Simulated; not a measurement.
# CIMn3, PBE: a self-consistent calculation at fixed positions

Program: an electronic-structure code (development build), plane waves with its own PAW datasets. The cell is a known structure type with other elements put in, at an estimated volume. It was generated, and needn't be a real material.

## Input

Lengths are in Å, energies in eV and positions fractional. Keys for the starting density, mixing and convergence are left out.

```yaml
crystal:
  lattice:
    - [4.320487, 0.0, 0.0]
    - [0.0, 4.320487, 0.0]
    - [0.0, 0.0, 4.320487]
  atoms:
    - { symbol: C, position: [0.0, 0.0, 0.0] }
    - { symbol: I, position: [0.5, 0.5, 0.5] }
    - { symbol: Mn, position: [0.0, 0.5, 0.5] }
    - { symbol: Mn, position: [0.5, 0.0, 0.5] }
    - { symbol: Mn, position: [0.5, 0.5, 0.0] }
kpoints:
  mp_grid: { grid: [4, 4, 4], shift: [0.5, 0.5, 0.5] }
magnetization:
  spin_polarized: false
scf:
  occupations: { method: fermi_dirac }
  lower_state_search: "off"
hamiltonian:
  pseudopotentials: { kind: paw }
  xc: pbe
basis:
  ecutwfc: 420
```

## Result

- Free energy: -19443.3165 eV per cell, -3888.6633 eV per atom (its zero depends on the PAW datasets)
- Energy extrapolated to zero smearing: -19443.1446 eV per cell
- Valence electrons: 66
- k-points at the start of the run: 4
- Spin: not polarised

Electrons near each atom are the smooth valence density's integral over a sphere (radii in Å: C 1.06, I 1.40, Mn 1.40). The spheres may overlap, only waves up to 11 Å⁻¹ are summed, and the values aren't ionic charges.

| Atom | Electrons |
|---|---|
| C 1 | 2.96 |
| I 2 | 16.72 |
| Mn 3 | 15.04 |
| Mn 4 | 15.04 |
| Mn 5 | 15.04 |

Long-wave Fourier components of the smooth valence density, as its integral over the cell times exp(-iG·r), in electrons:

| h k l | d, Å | Re | Im |
|---|---|---|---|
| 0 0 1 | 4.321 | -22.2 | 0.00 |
| 0 1 0 | 4.321 | -22.2 | 0.00 |
| 1 0 0 | 4.321 | -22.2 | 0.00 |
| 0 1 1 | 3.055 | 1.92 | 0.00 |
| 0 1 -1 | 3.055 | 1.92 | 0.00 |
| 1 0 1 | 3.055 | 1.92 | 0.00 |
| 1 0 -1 | 3.055 | 1.92 | 0.00 |
| 1 1 0 | 3.055 | 1.92 | 0.00 |
| 1 -1 0 | 3.055 | 1.92 | 0.00 |
| 1 1 1 | 2.494 | 20.7 | 0.00 |
| 1 1 -1 | 2.494 | 20.7 | 0.00 |
| 1 -1 1 | 2.494 | 20.7 | 0.00 |
| 1 -1 -1 | 2.494 | 20.7 | 0.00 |
| 0 0 2 | 2.160 | 32.8 | 0.00 |

This state isn't known to be the ground state.
